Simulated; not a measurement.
# S8Hf4, r2SCAN: a self-consistent calculation at fixed positions

Program: an electronic-structure code (development build), plane waves with its own PAW datasets. The cell is a known structure type with other elements put in, then strained and with its atoms displaced. It was generated, and needn't be a real material.

## Input

Lengths are in Å, energies in eV and positions fractional. Keys for the starting density, mixing and convergence are left out.

```yaml
crystal:
  lattice:
    - [6.212832, -0.012444, -0.005242]
    - [-0.012609, 6.296643, 0.026784]
    - [-1.047683, 0.029017, 6.345995]
  atoms:
    - { symbol: S, position: [0.426371, 0.754899, 0.494749] }
    - { symbol: S, position: [0.551456, 0.28012, 0.013807] }
    - { symbol: S, position: [0.521985, 0.265045, 0.510836] }
    - { symbol: S, position: [0.489311, 0.724246, 0.962108] }
    - { symbol: Hf, position: [0.317718, 0.078234, 0.231957] }
    - { symbol: Hf, position: [0.703991, 0.562347, 0.266598] }
    - { symbol: Hf, position: [0.717793, 0.947325, 0.830384] }
    - { symbol: Hf, position: [0.255584, 0.447711, 0.683773] }
    - { symbol: S, position: [0.052868, 0.285921, 0.362817] }
    - { symbol: S, position: [0.91985, 0.842123, 0.134505] }
    - { symbol: S, position: [0.925244, 0.67199, 0.635722] }
    - { symbol: S, position: [0.071499, 0.182562, 0.824015] }
kpoints:
  mp_grid: { grid: [3, 3, 3], shift: [0.5, 0.0, 0.0] }
magnetization:
  spin_polarized: false
scf:
  occupations: { method: fermi_dirac, width: 0.0638 }
  lower_state_search: "off"
hamiltonian:
  pseudopotentials: { kind: paw }
  xc: r2scan
basis:
  ecutwfc: 500
```

## Result

- Free energy: -70195.8632 eV per cell, -5849.6553 eV per atom (its zero depends on the PAW datasets)
- Energy extrapolated to zero smearing: -70195.8632 eV per cell
- Valence electrons: 152
- k-points at the start of the run: 14
- Spin: not polarised

Electrons near each atom are the smooth valence density's integral over a sphere (radii in Å: S 1.32, Hf 1.40). The spheres may overlap, only waves up to 11 Å⁻¹ are summed, and the values aren't ionic charges.

| Atom | Electrons |
|---|---|
| S 1 | 5.46 |
| S 2 | 5.57 |
| S 3 | 5.64 |
| S 4 | 5.74 |
| Hf 5 | 23.99 |
| Hf 6 | 23.96 |
| Hf 7 | 24.17 |
| Hf 8 | 24.19 |
| S 9 | 5.55 |
| S 10 | 5.65 |
| S 11 | 5.48 |
| S 12 | 5.53 |

Long-wave Fourier components of the smooth valence density, as the integral over the cell of the density times exp(-iG·r), in electrons:

| h k l | d, Å | Re | Im |
|---|---|---|---|
| 0 0 1 | 6.345 | 0.84 | -2.89 |
| 0 1 0 | 6.296 | -1.79 | -2.84 |
| 1 0 0 | 6.129 | -22.4 | 1.19 |
| 1 0 -1 | 4.820 | -6.32 | 7.15 |
| 0 1 1 | 4.488 | 22.5 | 3.85 |
| 0 1 -1 | 4.450 | 27.3 | 5.80 |
| 1 -1 0 | 4.397 | 29.7 | 3.43 |
| 1 1 0 | 4.386 | -35.3 | 3.20 |
| 1 0 1 | 4.087 | -0.14 | 25.8 |
| 1 -1 -1 | 3.843 | 69.9 | 6.91 |
| 1 1 -1 | 3.812 | 60.0 | -0.32 |
| 1 1 1 | 3.434 | -58.5 | 4.40 |
| 1 -1 1 | 3.422 | -62.2 | -3.14 |
| 0 0 2 | 3.172 | -48.1 | 1.71 |

This state isn't known to be the ground state.
